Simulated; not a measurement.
# P2Ag2K4, PBE with spin-orbit coupling: a self-consistent calculation at fixed positions

Program: an electronic-structure code (development build), plane waves with its own PAW datasets. The cell is strained, with displaced atoms. It was generated, and needn't be a real material.

## Input

Lengths are in Å, energies in eV and positions fractional. Keys for the starting density, mixing and convergence are left out.

```yaml
crystal:
  lattice:
    - [4.813844, 3.752717, -0.040496]
    - [4.755207, -3.67793, 0.02714]
    - [0.008117, 0.052428, -5.917088]
  atoms:
    - { symbol: P, position: [0.253075, 0.736376, 0.755683] }
    - { symbol: P, position: [0.739225, 0.255539, 0.25922] }
    - { symbol: Ag, position: [0.502927, 0.510184, 0.993755] }
    - { symbol: Ag, position: [0.501146, 0.520028, 0.506115] }
    - { symbol: K, position: [0.711179, 0.953275, 0.782781] }
    - { symbol: K, position: [0.301429, 0.030138, 0.239211] }
    - { symbol: K, position: [0.962243, 0.693859, 0.258024] }
    - { symbol: K, position: [0.041654, 0.318426, 0.75192] }
kpoints:
  mp_grid: { grid: [3, 3, 3], shift: [0.5, 0.0, 0.5] }
magnetization:
  noncollinear: true
  spin_orbit: true
scf:
  occupations: { method: fermi_dirac, width: 0.0389 }
hamiltonian:
  pseudopotentials: { kind: paw_fr }
  xc: pbe
basis:
  ecutwfc: 420
```

## Result

- Free energy: -22850.8019 eV per cell, -2856.3502 eV per atom (its zero depends on the PAW datasets)
- Energy extrapolated to zero smearing: -22850.8019 eV per cell
- Valence electrons: 84
- k-points at the start of the run: 14
- Spin: spinor wavefunctions, with every site's spin moment under 0.01 μB

Electrons near each atom are the smooth valence density's integral over a sphere (radii in Å: P 1.39, Ag 1.40, K 1.40). The spheres may overlap, only waves up to 11 Å⁻¹ are summed, and the values aren't ionic charges.

| Atom | Electrons |
|---|---|
| P 1 | 4.76 |
| P 2 | 4.56 |
| Ag 3 | 18.27 |
| Ag 4 | 18.33 |
| K 5 | 7.87 |
| K 6 | 7.87 |
| K 7 | 7.87 |
| K 8 | 7.87 |

Long-wave Fourier components of the smooth valence density, as the integral over the cell of the density times exp(-iG·r), in electrons:

| h k l | d, Å | Re | Im |
|---|---|---|---|
| 0 0 1 | 5.916 | 1.65 | 1.18 |
| 1 0 0 | 5.913 | -24.0 | 0.42 |
| 0 1 0 | 5.824 | -25.4 | 4.14 |
| 1 1 0 | 4.784 | 24.0 | -2.78 |
| 1 0 1 | 4.216 | -3.29 | 0.10 |
| 0 1 -1 | 4.177 | -0.69 | 1.35 |
| 1 0 -1 | 4.150 | 1.99 | 1.17 |
| 0 1 1 | 4.125 | 4.03 | -2.78 |
| 1 1 1 | 3.725 | -1.28 | 1.67 |
| 1 1 -1 | 3.715 | -0.03 | 0.56 |
| 1 -1 0 | 3.715 | 20.9 | 2.38 |
| 1 -1 1 | 3.172 | -21.1 | 1.81 |
| 1 -1 -1 | 3.121 | 21.1 | -1.56 |
| 0 0 2 | 2.958 | 1.89 | 2.30 |

This state isn't known to be the ground state.
